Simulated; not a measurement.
# ZrCrS2, B3LYP: a self-consistent calculation at fixed positions

Program: an electronic-structure code (development build), plane waves with its own PAW datasets. The cell is a known structure type with other elements put in, then strained and with its atoms displaced. It was generated, and needn't be a real material.

## Input

Lengths are in Å, energies in eV and positions fractional. Keys for the starting density, mixing and convergence are left out.

```yaml
crystal:
  lattice:
    - [1.80129, 3.070446, 0.136318]
    - [-1.781466, 3.059001, 0.044437]
    - [0.160761, -1.853051, 6.559697]
  atoms:
    - { symbol: Zr, position: [0.472277, 0.527603, 0.509985], spin: 0.0 }
    - { symbol: Cr, position: [0.003411, 0.990863, 0.005762], spin: 3.0 }
    - { symbol: S, position: [0.223774, 0.238433, 0.811881], spin: 0.0 }
    - { symbol: S, position: [0.735345, 0.792072, 0.176814], spin: 0.0 }
kpoints:
  mp_grid: { grid: [4, 4, 2], shift: [0, 0, 0] }
magnetization:
  spin_polarized: true
scf:
  occupations: { method: fermi_dirac, width: 0.0861 }
hamiltonian:
  pseudopotentials: { kind: paw }
  xc: b3lyp
basis:
  ecutwfc: 420
```

## Result

The hybrid ran on the mesh above. Its free energy and density were then corrected to a 6×6×3 mesh, by adding the change that a BLYP run showed between the two meshes.

- Free energy: -9394.1354 eV per cell, -2348.5338 eV per atom (its zero depends on the PAW datasets)
- Valence electrons: 38
- k-points at the start of the run: 20
- Spin: collinear
- Total spin moment of the cell: about 3.8 μB

Electrons near each atom are the smooth valence density's integral over a sphere (radii in Å: Zr 1.40, Cr 1.40, S 1.32). The spheres may overlap, only waves up to 11 Å⁻¹ are summed, and the values aren't ionic charges. The spin moments are the program's own, from other spheres that don't overlap.

| Atom | Electrons | Spin moment, μB |
|---|---|---|
| Zr 1 | 9.79 | 0.12 |
| Cr 2 | 13.79 | 2.92 |
| S 3 | 5.62 | 0.01 |
| S 4 | 5.69 | 0.00 |

Long-wave Fourier components of the smooth valence density, as its integral over the cell times exp(-iG·r), in electrons:

| h k l | d, Å | Re | Im |
|---|---|---|---|
| 0 0 1 | 6.605 | 6.83 | 0.33 |
| 0 0 2 | 3.303 | 12.4 | -1.88 |
| 1 0 0 | 3.093 | 3.89 | -1.21 |
| 0 1 0 | 3.041 | 4.65 | 1.48 |
| 1 1 -1 | 2.999 | 0.44 | 0.31 |
| 1 1 0 | 2.973 | 9.91 | 0.18 |
| 0 1 -1 | 2.957 | 10.7 | 0.83 |
| 1 0 -1 | 2.895 | 10.2 | 1.05 |
| 1 0 1 | 2.716 | 18.0 | 0.72 |
| 0 1 1 | 2.601 | 17.1 | -1.19 |
| 1 1 -2 | 2.539 | 14.8 | 1.44 |
| 1 1 1 | 2.493 | 2.99 | 0.25 |
| 0 1 -2 | 2.451 | 0.58 | 1.80 |
| 1 0 -2 | 2.357 | 1.38 | -1.00 |

This state isn't known to be the ground state. A hybrid can settle in a wrong state on a partly filled d or f shell, so these values are doubtful.
